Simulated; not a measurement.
# Li2GeTlO6, LDA: a self-consistent calculation at fixed positions

Program: an electronic-structure code (development build), plane waves with its own PAW datasets. The cell is a known structure type with other elements put in, then strained and with its atoms displaced. It was generated, and needn't be a real material.

## Input

Lengths are in Å, energies in eV and positions fractional. Keys for the starting density, mixing and convergence are left out.

```yaml
crystal:
  lattice:
    - [2.613777, 4.337198, 0.093515]
    - [-2.563891, 4.308396, 0.006787]
    - [0.066321, -2.826478, 4.73415]
  atoms:
    - { symbol: Li, position: [0.289479, 0.301225, 0.905406] }
    - { symbol: Li, position: [0.050535, 0.997106, 0.078027] }
    - { symbol: Ge, position: [0.496831, 0.490639, 0.509929] }
    - { symbol: Tl, position: [0.811973, 0.796865, 0.450248] }
    - { symbol: O, position: [0.860252, 0.61002, 0.708279] }
    - { symbol: O, position: [0.256533, 0.884735, 0.728311] }
    - { symbol: O, position: [0.633703, 0.229373, 0.706789] }
    - { symbol: O, position: [0.131132, 0.45337, 0.282129] }
    - { symbol: O, position: [0.702617, 0.107585, 0.279529] }
    - { symbol: O, position: [0.497485, 0.666851, 0.263352] }
kpoints:
  mp_grid: { grid: [4, 4, 4], shift: [0.5, 0.5, 0.5] }
magnetization:
  spin_polarized: false
scf:
  occupations: { method: fermi_dirac }
  lower_state_search: "off"
hamiltonian:
  pseudopotentials: { kind: paw }
  xc: lda
basis:
  ecutwfc: 420
```

## Result

- Free energy: -19088.6510 eV per cell, -1908.8651 eV per atom (its zero depends on the PAW datasets)
- Energy extrapolated to zero smearing: -19088.5813 eV per cell
- Valence electrons: 69
- k-points at the start of the run: 32
- Spin: not polarised

Electrons near each atom are the smooth valence density's integral over a sphere (radii in Å: Li 1.40, Ge 1.40, Tl 1.40, O 0.95). The spheres may overlap, only waves up to 11 Å⁻¹ are summed, and the values aren't ionic charges.

| Atom | Electrons |
|---|---|
| Li 1 | 3.07 |
| Li 2 | 2.74 |
| Ge 3 | 15.03 |
| Tl 4 | 12.92 |
| O 5 | 5.67 |
| O 6 | 5.56 |
| O 7 | 5.70 |
| O 8 | 5.77 |
| O 9 | 5.70 |
| O 10 | 5.84 |

Long-wave Fourier components of the smooth valence density, as its integral over the cell times exp(-iG·r), in electrons:

| h k l | d, Å | Re | Im |
|---|---|---|---|
| 0 0 1 | 4.765 | -22.8 | -2.16 |
| 1 0 0 | 4.309 | -9.76 | 9.02 |
| 0 1 0 | 4.202 | -9.88 | 7.12 |
| 1 1 -1 | 4.111 | -8.55 | -9.24 |
| 0 1 -1 | 3.788 | 8.50 | -9.20 |
| 1 1 0 | 3.736 | 5.99 | 8.33 |
| 1 0 -1 | 3.716 | 7.11 | -10.5 |
| 1 0 1 | 2.847 | 9.51 | -8.58 |
| 0 1 1 | 2.756 | 10.5 | -4.79 |
| 1 1 -2 | 2.723 | 8.72 | 10.0 |
| 1 -1 0 | 2.588 | 8.52 | -1.04 |
| 2 1 -1 | 2.529 | 7.16 | 4.52 |
| 1 2 -1 | 2.506 | 4.30 | 3.19 |
| 0 1 -2 | 2.419 | -3.73 | 1.85 |

This state isn't known to be the ground state.
